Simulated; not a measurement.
# Mg2K2As2, a composed functional: a self-consistent calculation at fixed positions

Program: an electronic-structure code (development build), plane waves with its own PAW datasets. The cell is a known structure type with other elements put in, then strained and with its atoms displaced. It was generated, and needn't be a real material.

## Input

Lengths are in Å, energies in eV and positions fractional. Keys for the starting density, mixing and convergence are left out.

```yaml
crystal:
  lattice:
    - [4.958496, 0.066532, -0.026396]
    - [0.066532, 4.538777, 0.125262]
    - [-0.042608, 0.202198, 7.804103]
  atoms:
    - { symbol: Mg, position: [0.068204, 0.028447, 0.975174] }
    - { symbol: Mg, position: [0.467204, 0.509704, 0.024518] }
    - { symbol: K, position: [0.468355, 0.993022, 0.648919] }
    - { symbol: K, position: [0.049902, 0.484662, 0.377864] }
    - { symbol: As, position: [0.5234, 0.985046, 0.20957] }
    - { symbol: As, position: [0.984434, 0.472891, 0.763825] }
kpoints:
  mp_grid: { grid: [2, 3, 2], shift: [0, 0, 0] }
magnetization:
  spin_polarized: false
scf:
  occupations: { method: cold, width: 0.0605 }
hamiltonian:
  pseudopotentials: { kind: paw }
  xc: { preset: r2scan0, exx: 0.25 }
basis:
  ecutwfc: 500
```

## Result

The hybrid ran on the mesh above. Its free energy and density were then corrected to a 4×4×3 mesh, by adding the change that an r2SCAN run showed between the two meshes.

- Free energy: -16668.5037 eV per cell, -2778.0839 eV per atom (its zero depends on the PAW datasets)
- Valence electrons: 68
- k-points at the start of the run: 8
- Spin: not polarised

Electrons near each atom are the smooth valence density's integral over a sphere (radii in Å: Mg 1.40, K 1.40, As 1.40). The spheres may overlap, only waves up to 11 Å⁻¹ are summed, and the values aren't ionic charges.

| Atom | Electrons |
|---|---|
| Mg 1 | 8.83 |
| Mg 2 | 8.81 |
| K 3 | 7.84 |
| K 4 | 7.85 |
| As 5 | 14.04 |
| As 6 | 14.04 |

Long-wave Fourier components of the smooth valence density, as the integral over the cell of the density times exp(-iG·r), in electrons:

| h k l | d, Å | Re | Im |
|---|---|---|---|
| 0 0 1 | 7.795 | 12.6 | 1.35 |
| 1 0 0 | 4.957 | -0.69 | -5.60 |
| 0 1 0 | 4.533 | 0.03 | -2.27 |
| 1 0 -1 | 4.205 | -3.64 | -19.1 |
| 1 0 1 | 4.160 | -2.74 | 14.7 |
| 0 1 1 | 4.013 | 5.42 | -12.2 |
| 0 0 2 | 3.898 | -8.75 | -3.40 |
| 0 1 -1 | 3.830 | -0.17 | 10.8 |
| 1 1 0 | 3.393 | -19.0 | -5.63 |
| 1 -1 0 | 3.299 | -17.4 | 4.82 |
| 1 1 1 | 3.149 | 21.9 | -3.86 |
| 1 -1 -1 | 3.090 | 12.5 | 1.12 |
| 1 0 -2 | 3.082 | -1.66 | -26.9 |
| 1 1 -1 | 3.076 | 10.2 | -2.53 |

This state isn't known to be the ground state.
